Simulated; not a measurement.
# Ce2Ru4, a composed functional: a self-consistent calculation at fixed positions

Program: an electronic-structure code (development build), plane waves with its own PAW datasets. The cell is a known structure type with other elements put in, then strained and with its atoms displaced. It was generated, and needn't be a real material.

## Input

Lengths are in Å, energies in eV and positions fractional. Keys for the starting density, mixing and convergence are left out.

```yaml
crystal:
  lattice:
    - [0.002752, 3.841405, 3.845561]
    - [3.841396, 0.000826, 3.847486]
    - [3.838034, 3.839968, 0.004189]
  atoms:
    - { symbol: Ce, position: [0.94695, 0.018993, 0.046072] }
    - { symbol: Ce, position: [0.239355, 0.266268, 0.245043] }
    - { symbol: Ru, position: [0.605103, 0.598636, 0.671541] }
    - { symbol: Ru, position: [0.140116, 0.584088, 0.636179] }
    - { symbol: Ru, position: [0.601826, 0.637602, 0.137685] }
    - { symbol: Ru, position: [0.641515, 0.095536, 0.600072] }
kpoints:
  mp_grid: { grid: [4, 4, 4], shift: [0.0, 0.0, 0.0] }
magnetization:
  spin_polarized: false
scf:
  occupations: { method: fermi_dirac }
  lower_state_search: "off"
hamiltonian:
  pseudopotentials: { kind: paw }
  xc: { exchange: { rpbe: 0.68, rpw86: 0.32 }, correlation: pbe }
basis:
  ecutwfc: 420
```

## Result

- Free energy: -36792.0951 eV per cell, -6132.0158 eV per atom (its zero depends on the PAW datasets)
- Energy extrapolated to zero smearing: -36791.9322 eV per cell
- Valence electrons: 88
- k-points at the start of the run: 36
- Spin: not polarised

Electrons near each atom are the smooth valence density's integral over a sphere (radii in Å: Ce 1.40, Ru 1.40). The spheres may overlap, only waves up to 11 Å⁻¹ are summed, and the values aren't ionic charges.

| Atom | Electrons |
|---|---|
| Ce 1 | 9.51 |
| Ce 2 | 9.47 |
| Ru 3 | 15.19 |
| Ru 4 | 15.17 |
| Ru 5 | 15.18 |
| Ru 6 | 15.21 |

Long-wave Fourier components of the smooth valence density, as its integral over the cell times exp(-iG·r), in electrons:

| h k l | d, Å | Re | Im |
|---|---|---|---|
| 1 1 1 | 4.438 | -7.14 | -13.4 |
| 0 1 0 | 4.437 | -12.2 | 7.70 |
| 1 0 0 | 4.434 | -12.3 | 10.3 |
| 0 0 1 | 4.432 | -8.77 | 8.73 |
| 1 1 0 | 3.844 | 1.15 | 1.95 |
| 1 0 1 | 3.840 | -0.14 | -0.35 |
| 0 1 1 | 3.838 | -1.91 | -2.67 |
| 1 2 1 | 2.718 | 7.65 | -4.04 |
| 2 1 1 | 2.718 | 7.19 | 2.49 |
| 0 1 -1 | 2.716 | 5.93 | 6.56 |
| 1 -1 0 | 2.715 | 7.65 | 9.46 |
| 1 1 2 | 2.715 | 6.86 | 5.68 |
| 1 0 -1 | 2.714 | 5.82 | 1.88 |
| 2 2 1 | 2.319 | 16.1 | -7.75 |

This state isn't known to be the ground state.
